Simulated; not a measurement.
# K2Sn2O6, r2SCAN: a self-consistent calculation at fixed positions

Program: an electronic-structure code (development build), plane waves with its own PAW datasets. The cell is a known structure type with other elements put in, at an estimated volume. It was generated, and needn't be a real material.

## Input

Lengths are in Å, energies in eV and positions fractional. Keys for the starting density, mixing and convergence are left out.

```yaml
crystal:
  lattice:
    - [0.0, -3.443823, 5.024312]
    - [2.843237, -1.943167, -5.024312]
    - [3.681652, 1.943167, 5.024312]
  atoms:
    - { symbol: K, position: [0.6383, 0.3617, 0.0851] }
    - { symbol: K, position: [0.3617, 0.6383, 0.9149] }
    - { symbol: Sn, position: [0.8488, 0.1512, 0.4536] }
    - { symbol: Sn, position: [0.1512, 0.8488, 0.5464] }
    - { symbol: O, position: [0.04, 0.557, 0.744] }
    - { symbol: O, position: [0.443, 0.227, 0.744] }
    - { symbol: O, position: [0.773, 0.96, 0.744] }
    - { symbol: O, position: [0.96, 0.443, 0.256] }
    - { symbol: O, position: [0.557, 0.773, 0.256] }
    - { symbol: O, position: [0.227, 0.04, 0.256] }
kpoints:
  mp_grid: { grid: [4, 4, 4], shift: [0.0, 0.0, 0.0] }
magnetization:
  spin_polarized: false
scf:
  occupations: { method: fermi_dirac }
  lower_state_search: "off"
hamiltonian:
  pseudopotentials: { kind: paw }
  xc: r2scan
basis:
  ecutwfc: 500
```

## Result

- Free energy: -18566.4188 eV per cell, -1856.6419 eV per atom (its zero depends on the PAW datasets)
- Energy extrapolated to zero smearing: -18566.1903 eV per cell
- Valence electrons: 82
- k-points at the start of the run: 14
- Spin: not polarised

Electrons near each atom are the smooth valence density's integral over a sphere (radii in Å: K 1.40, Sn 1.40, O 0.95). The spheres may overlap, only waves up to 11 Å⁻¹ are summed, and the values aren't ionic charges.

| Atom | Electrons |
|---|---|
| K 1 | 7.98 |
| K 2 | 7.98 |
| Sn 3 | 11.82 |
| Sn 4 | 11.82 |
| O 5 | 5.45 |
| O 6 | 5.45 |
| O 7 | 5.45 |
| O 8 | 5.45 |
| O 9 | 5.45 |
| O 10 | 5.45 |

Long-wave Fourier components of the smooth valence density, as its integral over the cell times exp(-iG·r), in electrons:

| h k l | d, Å | Re | Im |
|---|---|---|---|
| 0 0 1 | 5.496 | -10.3 | 0.00 |
| 1 -1 1 | 5.024 | 5.47 | 0.00 |
| 0 1 0 | 5.024 | 5.47 | 0.00 |
| 1 0 0 | 5.024 | 5.47 | 0.00 |
| 0 1 -1 | 4.443 | -13.1 | 0.00 |
| 1 0 1 | 4.443 | -13.1 | 0.00 |
| 1 -1 0 | 4.443 | -13.1 | 0.00 |
| 0 1 1 | 3.248 | -20.1 | 0.00 |
| 1 0 -1 | 3.248 | -20.1 | 0.00 |
| 1 -1 2 | 3.248 | -20.1 | 0.00 |
| 1 1 0 | 3.046 | 13.8 | 0.00 |
| 1 -2 1 | 3.046 | 13.8 | 0.00 |
| 2 -1 1 | 3.046 | 13.8 | 0.00 |
| 0 1 -2 | 2.796 | 2.77 | 0.00 |

This state isn't known to be the ground state.
